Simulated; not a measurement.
# Na2S10As2, a composed functional: a self-consistent calculation at fixed positions

Program: an electronic-structure code (development build), plane waves with its own PAW datasets. The cell is a known structure type with other elements put in, then strained and with its atoms displaced. It was generated, and needn't be a real material.

## Input

Lengths are in Å, energies in eV and positions fractional. Keys for the starting density, mixing and convergence are left out.

```yaml
crystal:
  lattice:
    - [-9.346899, 0.207093, -0.024995]
    - [0.111623, -4.870212, 3.422964]
    - [-0.094714, 4.838588, 3.376386]
  atoms:
    - { symbol: Na, position: [0.736826, 0.761091, 0.400021] }
    - { symbol: Na, position: [0.225207, 0.446388, 0.781799] }
    - { symbol: S, position: [0.533893, 0.062493, 0.029299] }
    - { symbol: S, position: [0.999613, 0.010043, 0.051414] }
    - { symbol: As, position: [0.254663, 0.770765, 0.318383] }
    - { symbol: As, position: [0.74177, 0.385334, 0.835335] }
    - { symbol: S, position: [0.418434, 0.617994, 0.180163] }
    - { symbol: S, position: [0.560411, 0.17406, 0.561863] }
    - { symbol: S, position: [0.06138, 0.583457, 0.167895] }
    - { symbol: S, position: [0.916221, 0.240059, 0.602988] }
    - { symbol: S, position: [0.241417, 0.878084, 0.71563] }
    - { symbol: S, position: [0.759596, 0.686608, 0.874122] }
    - { symbol: S, position: [0.759112, 0.32489, 0.134132] }
    - { symbol: S, position: [0.235902, 0.117851, 0.320343] }
kpoints:
  mp_grid: { grid: [2, 3, 3], shift: [0.5, 0.0, 0.0] }
magnetization:
  spin_polarized: false
scf:
  occupations: { method: fermi_dirac, width: 0.0122 }
  lower_state_search: "off"
hamiltonian:
  pseudopotentials: { kind: paw }
  xc:
    exchange: { pbe: { weight: 1.0, kappa: 0.595, mu: 0.2056 } }
    correlation: lyp
basis:
  ecutwfc: 420
```

## Result

- Free energy: -21636.4623 eV per cell, -1545.4616 eV per atom (its zero depends on the PAW datasets)
- Energy extrapolated to zero smearing: -21636.4581 eV per cell
- Valence electrons: 108
- k-points at the start of the run: 9
- Spin: not polarised

Electrons near each atom are the smooth valence density's integral over a sphere (radii in Å: Na 1.40, S 1.32, As 1.40). The spheres may overlap, only waves up to 11 Å⁻¹ are summed, and the values aren't ionic charges.

| Atom | Electrons |
|---|---|
| Na 1 | 8.29 |
| Na 2 | 8.34 |
| S 3 | 4.86 |
| S 4 | 4.81 |
| As 5 | 15.36 |
| As 6 | 15.78 |
| S 7 | 5.85 |
| S 8 | 5.09 |
| S 9 | 5.32 |
| S 10 | 5.33 |
| S 11 | 5.23 |
| S 12 | 6.24 |
| S 13 | 5.60 |
| S 14 | 5.32 |

Long-wave Fourier components of the smooth valence density, as its integral over the cell times exp(-iG·r), in electrons:

| h k l | d, Å | Re | Im |
|---|---|---|---|
| 1 0 0 | 9.340 | 0.98 | 1.22 |
| 0 1 0 | 5.592 | -8.31 | 4.44 |
| 0 0 1 | 5.544 | 4.88 | -3.22 |
| 1 -1 0 | 4.861 | -19.0 | -7.98 |
| 0 1 -1 | 4.851 | -31.6 | 3.84 |
| 1 0 1 | 4.811 | -12.9 | 9.67 |
| 1 1 0 | 4.738 | 13.9 | -8.75 |
| 1 0 -1 | 4.724 | 16.1 | 6.87 |
| 2 0 0 | 4.670 | -37.5 | -4.60 |
| 1 -1 1 | 4.383 | 0.48 | -2.82 |
| 1 1 -1 | 4.231 | 2.96 | 3.26 |
| 2 -1 0 | 3.637 | 16.2 | 11.1 |
| 2 0 1 | 3.609 | 7.46 | -6.49 |
| 2 0 -1 | 3.536 | 2.75 | 4.51 |

This state isn't known to be the ground state.
